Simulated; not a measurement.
# Sr2Na2I2, PBE: a self-consistent calculation at fixed positions

Program: an electronic-structure code (development build), plane waves with its own PAW datasets. The cell is a known structure type with other elements put in, at an estimated volume. It was generated, and needn't be a real material.

## Input

Lengths are in Å, energies in eV and positions fractional. Keys for the starting density, mixing and convergence are left out.

```yaml
crystal:
  lattice:
    - [4.61879, 0.0, 0.0]
    - [0.0, 4.61879, 0.0]
    - [0.0, 0.0, 8.929027]
  atoms:
    - { symbol: Sr, position: [0.0, 0.5, 0.2] }
    - { symbol: Sr, position: [0.5, 0.0, 0.8] }
    - { symbol: Na, position: [0.0, 0.0, 0.0] }
    - { symbol: Na, position: [0.5, 0.5, 0.0] }
    - { symbol: I, position: [0.0, 0.5, 0.7] }
    - { symbol: I, position: [0.5, 0.0, 0.3] }
kpoints:
  mp_grid: { grid: [4, 4, 2], shift: [0.5, 0.5, 0.0] }
magnetization:
  spin_polarized: false
scf:
  occupations: { method: fermi_dirac, width: 0.0609 }
  lower_state_search: "off"
hamiltonian:
  pseudopotentials: { kind: paw }
  xc: pbe
basis:
  ecutwfc: 420
```

## Result

- Free energy: -25087.5027 eV per cell, -4181.2505 eV per atom (its zero depends on the PAW datasets)
- Energy extrapolated to zero smearing: -25087.4985 eV per cell
- Valence electrons: 72
- k-points at the start of the run: 6
- Spin: not polarised

Electrons near each atom are the smooth valence density's integral over a sphere (radii in Å: Sr 1.40, Na 1.40, I 1.40). The spheres may overlap, only waves up to 11 Å⁻¹ are summed, and the values aren't ionic charges.

| Atom | Electrons |
|---|---|
| Sr 1 | 8.14 |
| Sr 2 | 8.14 |
| Na 3 | 8.61 |
| Na 4 | 8.61 |
| I 5 | 15.13 |
| I 6 | 15.13 |

Long-wave Fourier components of the smooth valence density, as its integral over the cell times exp(-iG·r), in electrons:

| h k l | d, Å | Re | Im |
|---|---|---|---|
| 0 0 1 | 8.929 | 12.9 | 0.00 |
| 0 0 2 | 4.465 | -16.5 | 0.00 |
| 0 1 1 | 4.102 | 0.00 | -12.2 |
| 0 1 -1 | 4.102 | 0.00 | 12.2 |
| 1 0 1 | 4.102 | 0.00 | 12.2 |
| 1 0 -1 | 4.102 | 0.00 | -12.2 |
| 1 1 0 | 3.266 | -18.1 | 0.00 |
| 1 -1 0 | 3.266 | -18.1 | 0.00 |
| 0 1 2 | 3.210 | 0.00 | 18.5 |
| 0 1 -2 | 3.210 | 0.00 | -18.5 |
| 1 0 2 | 3.210 | 0.00 | -18.5 |
| 1 0 -2 | 3.210 | 0.00 | 18.5 |
| 1 1 1 | 3.067 | 16.8 | 0.00 |
| 1 1 -1 | 3.067 | 16.8 | 0.00 |

This state isn't known to be the ground state.
